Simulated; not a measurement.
# As4Mn4Rb4, r2SCAN: a self-consistent calculation at fixed positions

Program: an electronic-structure code (development build), plane waves with its own PAW datasets. The cell is a slab in vacuum. It was generated, and needn't be a real material.

## Input

Lengths are in Å, energies in eV and positions fractional. Keys for the starting density, mixing and convergence are left out.

```yaml
crystal:
  lattice:
    - [9.196104, 0.0, 0.0]
    - [-0.010308, -4.403979, 0.0]
    - [0.0, 0.0, 17.244191]
  atoms:
    - { symbol: As, position: [0.085792, 0.01981, 0.085723] }
    - { symbol: As, position: [0.858831, 0.987908, 0.321129] }
    - { symbol: As, position: [0.704126, 0.507046, 0.136132] }
    - { symbol: As, position: [0.434369, 0.502693, 0.365596] }
    - { symbol: Mn, position: [0.802479, 0.974665, 0.154019] }
    - { symbol: Mn, position: [0.615781, 0.958834, 0.39279] }
    - { symbol: Mn, position: [0.924358, 0.553695, 0.046202] }
    - { symbol: Mn, position: [0.723106, 0.421478, 0.27598] }
    - { symbol: Rb, position: [0.418012, 0.078209, 0.224486] }
    - { symbol: Rb, position: [0.21434, 0.032499, 0.403438] }
    - { symbol: Rb, position: [0.32959, 0.459057, 0.012002] }
    - { symbol: Rb, position: [0.105855, 0.540036, 0.23797] }
kpoints:
  mp_grid: { grid: [2, 4, 1], shift: [0.0, 0.5, 0.0] }
magnetization:
  spin_polarized: false
scf:
  occupations: { method: fermi_dirac, width: 0.0101 }
  lower_state_search: "off"
hamiltonian:
  pseudopotentials: { kind: paw }
  xc: r2scan
basis:
  ecutwfc: 500
```

## Result

- Free energy: -48176.4311 eV per cell, -4014.7026 eV per atom (its zero depends on the PAW datasets)
- Energy extrapolated to zero smearing: -48176.4243 eV per cell
- Valence electrons: 156
- k-points at the start of the run: 4
- Spin: not polarised

Electrons near each atom are the smooth valence density's integral over a sphere (radii in Å: As 1.40, Mn 1.40, Rb 1.40). The spheres may overlap, only waves up to 11 Å⁻¹ are summed, and the values aren't ionic charges.

| Atom | Electrons |
|---|---|
| As 1 | 13.97 |
| As 2 | 14.03 |
| As 3 | 14.27 |
| As 4 | 14.02 |
| Mn 5 | 14.27 |
| Mn 6 | 13.96 |
| Mn 7 | 13.99 |
| Mn 8 | 14.19 |
| Rb 9 | 7.51 |
| Rb 10 | 7.51 |
| Rb 11 | 7.46 |
| Rb 12 | 7.49 |

Long-wave Fourier components of the smooth valence density, as the integral over the cell of the density times exp(-iG·r), in electrons:

| h k l | d, Å | Re | Im |
|---|---|---|---|
| 0 0 1 | 17.244 | 18.4 | -107 |
| 1 0 0 | 9.196 | 5.75 | 31.9 |
| 0 0 2 | 8.622 | -14.2 | -1.58 |
| 1 0 1 | 8.114 | 61.5 | 4.28 |
| 1 0 -1 | 8.114 | -0.75 | 4.36 |
| 1 0 2 | 6.290 | 18.3 | -52.6 |
| 1 0 -2 | 6.290 | -1.95 | 8.32 |
| 0 0 3 | 5.748 | 23.8 | -34.4 |
| 1 0 3 | 4.874 | -4.45 | -11.8 |
| 1 0 -3 | 4.874 | -0.27 | -3.51 |
| 2 0 0 | 4.598 | -15.7 | 6.67 |
| 2 0 1 | 4.443 | 0.24 | 22.6 |
| 2 0 -1 | 4.443 | -5.13 | -9.89 |
| 0 1 0 | 4.404 | 1.06 | -0.50 |

This state isn't known to be the ground state. Spin polarisation was switched off, and a magnetic state may lie much lower.
